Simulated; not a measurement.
# Pb4F6, r2SCAN: a self-consistent calculation at fixed positions

Program: an electronic-structure code (development build), plane waves with its own PAW datasets. The cell is a known structure type with other elements put in, at an estimated volume. It was generated, and needn't be a real material.

## Input

Lengths are in Å, energies in eV and positions fractional. Keys for the starting density, mixing and convergence are left out.

```yaml
crystal:
  lattice:
    - [0.0, 3.542997, 0.0]
    - [7.124257, -1.771498, 0.0]
    - [1.616857, 0.0, -6.567813]
  atoms:
    - { symbol: Pb, position: [0.0905, 0.181, 0.2054] }
    - { symbol: Pb, position: [0.9095, 0.819, 0.7946] }
    - { symbol: Pb, position: [0.65866, 0.31732, 0.68598] }
    - { symbol: Pb, position: [0.34134, 0.68268, 0.31402] }
    - { symbol: F, position: [0.1645, 0.329, 0.8902] }
    - { symbol: F, position: [0.8355, 0.671, 0.1098] }
    - { symbol: F, position: [0.1733, 0.3466, 0.4368] }
    - { symbol: F, position: [0.8267, 0.6534, 0.5632] }
    - { symbol: F, position: [0.4959, 0.9918, 0.7434] }
    - { symbol: F, position: [0.5041, 0.0082, 0.2566] }
kpoints:
  mp_grid: { grid: [5, 3, 3], shift: [0.0, 0.5, 0.5] }
magnetization:
  spin_polarized: false
scf:
  occupations: { method: fermi_dirac, width: 0.0262 }
  lower_state_search: "off"
hamiltonian:
  pseudopotentials: { kind: paw }
  xc: r2scan
basis:
  ecutwfc: 500
```

## Result

- Free energy: -52537.9540 eV per cell, -5253.7954 eV per atom (its zero depends on the PAW datasets)
- Energy extrapolated to zero smearing: -52537.9464 eV per cell
- Valence electrons: 98
- k-points at the start of the run: 23
- Spin: not polarised

Electrons near each atom are the smooth valence density's integral over a sphere (radii in Å: Pb 1.40, F 0.96). The spheres may overlap, only waves up to 11 Å⁻¹ are summed, and the values aren't ionic charges.

| Atom | Electrons |
|---|---|
| Pb 1 | 12.19 |
| Pb 2 | 12.19 |
| Pb 3 | 12.05 |
| Pb 4 | 12.05 |
| F 5 | 6.80 |
| F 6 | 6.80 |
| F 7 | 6.80 |
| F 8 | 6.80 |
| F 9 | 6.82 |
| F 10 | 6.82 |

Long-wave Fourier components of the smooth valence density, as its integral over the cell times exp(-iG·r), in electrons:

| h k l | d, Å | Re | Im |
|---|---|---|---|
| 0 1 0 | 6.918 | -0.46 | 0.00 |
| 0 0 1 | 6.568 | -5.26 | 0.00 |
| 0 1 1 | 5.459 | 9.33 | 0.00 |
| 0 1 -1 | 4.279 | 5.24 | 0.00 |
| 0 2 0 | 3.459 | -21.1 | 0.00 |
| 1 0 0 | 3.432 | 4.75 | 0.00 |
| 1 -1 0 | 3.432 | 4.75 | 0.00 |
| 0 2 1 | 3.416 | -27.4 | 0.00 |
| 0 1 2 | 3.287 | -20.2 | 0.00 |
| 0 0 2 | 3.284 | -26.2 | 0.00 |
| 1 0 1 | 3.119 | -10.5 | 0.00 |
| 1 -1 -1 | 3.119 | -10.5 | 0.00 |
| 1 -1 1 | 2.970 | 23.4 | 0.00 |
| 1 0 -1 | 2.970 | 23.4 | 0.00 |

This state isn't known to be the ground state.
